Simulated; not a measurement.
# Nd2V2, a composed functional: a self-consistent calculation at fixed positions

Program: an electronic-structure code (development build), plane waves with its own PAW datasets. The cell is a known structure type with other elements put in, at an estimated volume. It was generated, and needn't be a real material.

## Input

Lengths are in Å, energies in eV and positions fractional. Keys for the starting density, mixing and convergence are left out.

```yaml
crystal:
  lattice:
    - [4.2921773, 0.0, 0.0]
    - [2.14608865, -5.44449721, 0.0]
    - [0.0, 0.0, -4.04101207]
  atoms:
    - { symbol: Nd, position: [0.35806, 0.28388, 0.75] }
    - { symbol: Nd, position: [0.64194, 0.71612, 0.25] }
    - { symbol: V, position: [0.07009, 0.85982, 0.75] }
    - { symbol: V, position: [0.92991, 0.14018, 0.25] }
kpoints:
  mp_grid: { grid: [5, 4, 5], shift: [0.0, 0.0, 0.5] }
magnetization:
  spin_polarized: false
scf:
  occupations: { method: fermi_dirac }
  lower_state_search: standard
hamiltonian:
  pseudopotentials: { kind: paw }
  xc: { exchange: r2scan, correlation: pbe }
basis:
  ecutwfc: 500
```

## Result

- Free energy: -20513.3339 eV per cell, -5128.3335 eV per atom (its zero depends on the PAW datasets)
- Energy extrapolated to zero smearing: -20512.9926 eV per cell
- Valence electrons: 54
- k-points at the start of the run: 51 (the crystal's symmetry wasn't imposed)
- Spin: not polarised

Electrons near each atom are the smooth valence density's integral over a sphere (radii in Å: Nd 1.40, V 1.40). The spheres may overlap, only waves up to 11 Å⁻¹ are summed, and the values aren't ionic charges.

| Atom | Electrons |
|---|---|
| Nd 1 | 11.61 |
| Nd 2 | 11.61 |
| V 3 | 12.16 |
| V 4 | 12.16 |

Long-wave Fourier components of the smooth valence density, as its integral over the cell times exp(-iG·r), in electrons:

| h k l | d, Å | Re | Im |
|---|---|---|---|
| 0 1 0 | 5.444 | 9.80 | 0.00 |
| 1 0 0 | 3.993 | 6.91 | 0.00 |
| 1 1 0 | 3.993 | 6.91 | 0.00 |
| 0 1 1 | 3.245 | 0.51 | 0.00 |
| 0 1 -1 | 3.245 | -0.51 | 0.00 |
| 1 0 1 | 2.840 | 16.1 | 0.01 |
| 1 0 -1 | 2.840 | -16.1 | 0.01 |
| 1 1 1 | 2.840 | -16.1 | 0.01 |
| 1 1 -1 | 2.840 | 16.1 | 0.01 |
| 1 2 0 | 2.772 | 14.4 | 0.00 |
| 1 -1 0 | 2.772 | 14.4 | 0.00 |
| 0 2 0 | 2.722 | -13.1 | 0.00 |
| 1 2 1 | 2.286 | -16.4 | 0.00 |
| 1 2 -1 | 2.286 | 16.4 | 0.00 |

This state isn't known to be the ground state.
